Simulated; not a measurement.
# Mg2Cl4, a composed functional: a self-consistent calculation at fixed positions

Program: an electronic-structure code (development build), plane waves with its own PAW datasets. The cell is strained, with displaced atoms. It was generated, and needn't be a real material.

## Input

Lengths are in Å, energies in eV and positions fractional. Keys for the starting density, mixing and convergence are left out.

```yaml
crystal:
  lattice:
    - [5.574613, 3.185309, -0.114586]
    - [-1.789675, 3.066613, 0.008825]
    - [1.757599, 1.020302, 5.851018]
  atoms:
    - { symbol: Mg, position: [0.992692, 0.01449, 0.000299] }
    - { symbol: Mg, position: [0.474818, 0.504419, 0.006906] }
    - { symbol: Cl, position: [0.252458, 0.507496, 0.744378] }
    - { symbol: Cl, position: [0.75142, 0.003854, 0.76163] }
    - { symbol: Cl, position: [0.242287, 0.993592, 0.251395] }
    - { symbol: Cl, position: [0.761661, 0.491593, 0.246269] }
kpoints:
  mp_grid: { grid: [3, 5, 3], shift: [0.0, 0.0, 0.5] }
magnetization:
  spin_polarized: false
scf:
  occupations: { method: fermi_dirac }
  lower_state_search: "off"
hamiltonian:
  pseudopotentials: { kind: paw }
  xc:
    exchange: { pbe: { weight: 1.0, kappa: 0.897, mu: 0.2333 } }
    correlation: pbesol
basis:
  ecutwfc: 420
```

## Result

- Free energy: -8212.0265 eV per cell, -1368.6711 eV per atom (its zero depends on the PAW datasets)
- Energy extrapolated to zero smearing: -8212.0265 eV per cell
- Valence electrons: 48
- k-points at the start of the run: 23
- Spin: not polarised

Electrons near each atom are the smooth valence density's integral over a sphere (radii in Å: Mg 1.40, Cl 1.28). The spheres may overlap, only waves up to 11 Å⁻¹ are summed, and the values aren't ionic charges.

| Atom | Electrons |
|---|---|
| Mg 1 | 8.98 |
| Mg 2 | 8.91 |
| Cl 3 | 6.26 |
| Cl 4 | 6.26 |
| Cl 5 | 6.27 |
| Cl 6 | 6.27 |

Long-wave Fourier components of the smooth valence density, as its integral over the cell times exp(-iG·r), in electrons:

| h k l | d, Å | Re | Im |
|---|---|---|---|
| 1 0 0 | 6.102 | 0.80 | -0.94 |
| 0 0 1 | 5.886 | 17.7 | -0.40 |
| 1 0 1 | 5.104 | 0.09 | -0.54 |
| 1 0 -1 | 3.700 | 0.17 | 0.04 |
| 0 1 0 | 3.550 | -0.02 | -0.44 |
| 2 0 1 | 3.137 | 13.8 | 2.57 |
| 1 -1 0 | 3.083 | 13.4 | 2.33 |
| 1 1 0 | 3.055 | 14.6 | 0.61 |
| 2 0 0 | 3.051 | -0.69 | 3.27 |
| 1 0 2 | 3.048 | -0.95 | -0.16 |
| 0 1 1 | 3.047 | 0.14 | -0.19 |
| 0 1 -1 | 3.034 | 0.39 | -0.74 |
| 0 0 2 | 2.943 | 0.33 | -0.49 |
| 1 -1 1 | 2.921 | 0.22 | 2.29 |

This state isn't known to be the ground state.
